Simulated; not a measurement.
# Fe2Ti2O6, r2SCAN: a self-consistent calculation at fixed positions

Program: an electronic-structure code (development build), plane waves with its own PAW datasets. The cell is a slab in vacuum. It was generated, and needn't be a real material.

## Input

Lengths are in Å, energies in eV and positions fractional. Keys for the starting density, mixing and convergence are left out.

```yaml
crystal:
  lattice:
    - [5.317526, 0.0, 0.0]
    - [2.646518, 9.081099, 0.0]
    - [0.0, 0.0, 19.20660891]
  atoms:
    - { symbol: Fe, position: [0.849084, 0.244328, 0.5326047], spin: 4.0 }
    - { symbol: Fe, position: [0.421743, 0.16668, 0.45530638], spin: 4.0 }
    - { symbol: Ti, position: [0.043875, 0.843733, 0.52601769], spin: 1.0 }
    - { symbol: Ti, position: [0.189162, 0.574377, 0.47500623], spin: 1.0 }
    - { symbol: O, position: [0.140648, 0.357536, 0.46339447] }
    - { symbol: O, position: [0.612404, 0.491664, 0.50791756] }
    - { symbol: O, position: [0.998937, 0.669046, 0.557444] }
    - { symbol: O, position: [0.199787, 0.059406, 0.52979218] }
    - { symbol: O, position: [0.689509, 0.943916, 0.50649678] }
    - { symbol: O, position: [0.29173, 0.781796, 0.442556] }
kpoints:
  mp_grid: { grid: [4, 2, 1], shift: [0.0, 0.5, 0.0] }
magnetization:
  spin_polarized: true
scf:
  occupations: { method: fermi_dirac, width: 0.0804 }
hamiltonian:
  pseudopotentials: { kind: paw }
  xc: r2scan
efield:
  axis: 3
  dipole_correction: true
basis:
  ecutwfc: 500
```

## Result

- Free energy: -17385.5572 eV per cell, -1738.5557 eV per atom (its zero depends on the PAW datasets)
- Energy extrapolated to zero smearing: -17385.5552 eV per cell
- Valence electrons: 92
- k-points at the start of the run: 4
- Spin: collinear
- Total spin moment of the cell: about 8.0 μB

Electrons near each atom are the smooth valence density's integral over a sphere (radii in Å: Fe 1.40, Ti 1.40, O 0.95). The spheres may overlap, only waves up to 11 Å⁻¹ are summed, and the values aren't ionic charges. The spin moments are the program's own, from other spheres that don't overlap.

| Atom | Electrons | Spin moment, μB |
|---|---|---|
| Fe 1 | 14.64 | 3.46 |
| Fe 2 | 14.81 | 3.36 |
| Ti 3 | 11.33 | 0.00 |
| Ti 4 | 10.65 | 0.03 |
| O 5 | 5.55 | 0.14 |
| O 6 | 5.39 | 0.01 |
| O 7 | 5.65 | 0.00 |
| O 8 | 5.48 | 0.23 |
| O 9 | 5.51 | 0.04 |
| O 10 | 5.46 | 0.00 |

Long-wave Fourier components of the smooth valence density, as its integral over the cell times exp(-iG·r), in electrons:

| h k l | d, Å | Re | Im |
|---|---|---|---|
| 0 0 1 | 19.207 | -88.8 | -0.78 |
| 0 0 2 | 9.603 | 79.6 | 1.28 |
| 0 1 0 | 9.081 | 4.13 | -8.09 |
| 0 1 1 | 8.210 | -5.66 | 8.82 |
| 0 1 -1 | 8.210 | -2.29 | 7.19 |
| 0 1 2 | 6.598 | 6.63 | -9.44 |
| 0 1 -2 | 6.598 | 0.40 | -5.96 |
| 0 0 3 | 6.402 | -66.0 | -1.31 |
| 0 1 3 | 5.233 | -6.88 | 9.92 |
| 0 1 -3 | 5.233 | 1.28 | 4.21 |
| 1 0 0 | 5.105 | 11.5 | -12.8 |
| 1 1 0 | 5.101 | 4.83 | 12.4 |
| 1 0 1 | 4.934 | -18.3 | 19.4 |
| 1 0 -1 | 4.934 | -3.89 | 4.56 |

This state isn't known to be the ground state.
